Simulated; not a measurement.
# Fe4, PBE: a self-consistent calculation at fixed positions

Program: an electronic-structure code (development build), plane waves with its own PAW datasets. The system is an isolated atom, molecule or cluster in a periodic box.

## Input

Lengths are in Å, energies in eV and positions fractional. Keys for the starting density, mixing and convergence are left out.

```yaml
crystal:
  lattice:
    - [13.072031, 0.0, 0.0]
    - [0.0, 13.072031, 0.0]
    - [0.0, 0.0, 13.072031]
  atoms:
    - { symbol: Fe, position: [0.343788685, 0.409793241, 0.492820944], spin: 4 }
    - { symbol: Fe, position: [0.656211315, 0.409793241, 0.492820944], spin: 4 }
    - { symbol: Fe, position: [0.5, 0.5, 0.5], spin: 4 }
    - { symbol: Fe, position: [0.5, 0.680359406, 0.492820944], spin: 4 }
kpoints:
  mp_grid: { grid: [1, 1, 1], shift: [0.0, 0.0, 0.0] }
magnetization:
  spin_polarized: true
scf:
  occupations: { method: gaussian, width: 0.0296 }
hamiltonian:
  pseudopotentials: { kind: paw }
  xc: pbe
basis:
  ecutwfc: 420
```

## Result

- Free energy: -17907.9681 eV per cell, -4476.9920 eV per atom (its zero depends on the PAW datasets)
- Energy extrapolated to zero smearing: -17907.9681 eV per cell
- Valence electrons: 64
- k-points at the start of the run: 1 (the crystal's symmetry wasn't imposed)
- Spin: collinear
- Total spin moment of the cell: about 14.0 μB

Electrons near each atom are the smooth valence density's integral over a sphere (radii in Å: Fe 1.40). The spheres may overlap, only waves up to 11 Å⁻¹ are summed, and the values aren't ionic charges. The spin moments are the program's own, from other spheres that don't overlap.

| Atom | Electrons | Spin moment, μB |
|---|---|---|
| Fe 1 | 14.93 | 3.19 |
| Fe 2 | 14.93 | 3.19 |
| Fe 3 | 15.31 | 2.92 |
| Fe 4 | 14.93 | 3.19 |

Long-wave Fourier components of the smooth valence density, as its integral over the cell times exp(-iG·r), in electrons:

| h k l | d, Å | Re | Im |
|---|---|---|---|
| 0 0 1 | 13.072 | -62.5 | -2.11 |
| 0 1 0 | 13.072 | -48.8 | -2.61 |
| 1 0 0 | 13.072 | -48.8 | 0.00 |
| 0 1 1 | 9.243 | 47.5 | 4.01 |
| 0 1 -1 | 9.243 | 47.8 | 1.09 |
| 1 0 1 | 9.243 | 47.7 | 1.46 |
| 1 0 -1 | 9.243 | 47.7 | -1.46 |
| 1 1 0 | 9.243 | 36.3 | -4.68 |
| 1 -1 0 | 9.243 | 36.3 | 4.68 |
| 1 1 1 | 7.547 | -35.7 | 3.65 |
| 1 1 -1 | 7.547 | -35.3 | 5.51 |
| 1 -1 1 | 7.547 | -35.3 | -5.51 |
| 1 -1 -1 | 7.547 | -35.7 | -3.65 |
| 0 0 2 | 6.536 | 58.5 | 3.96 |

This state isn't known to be the ground state.
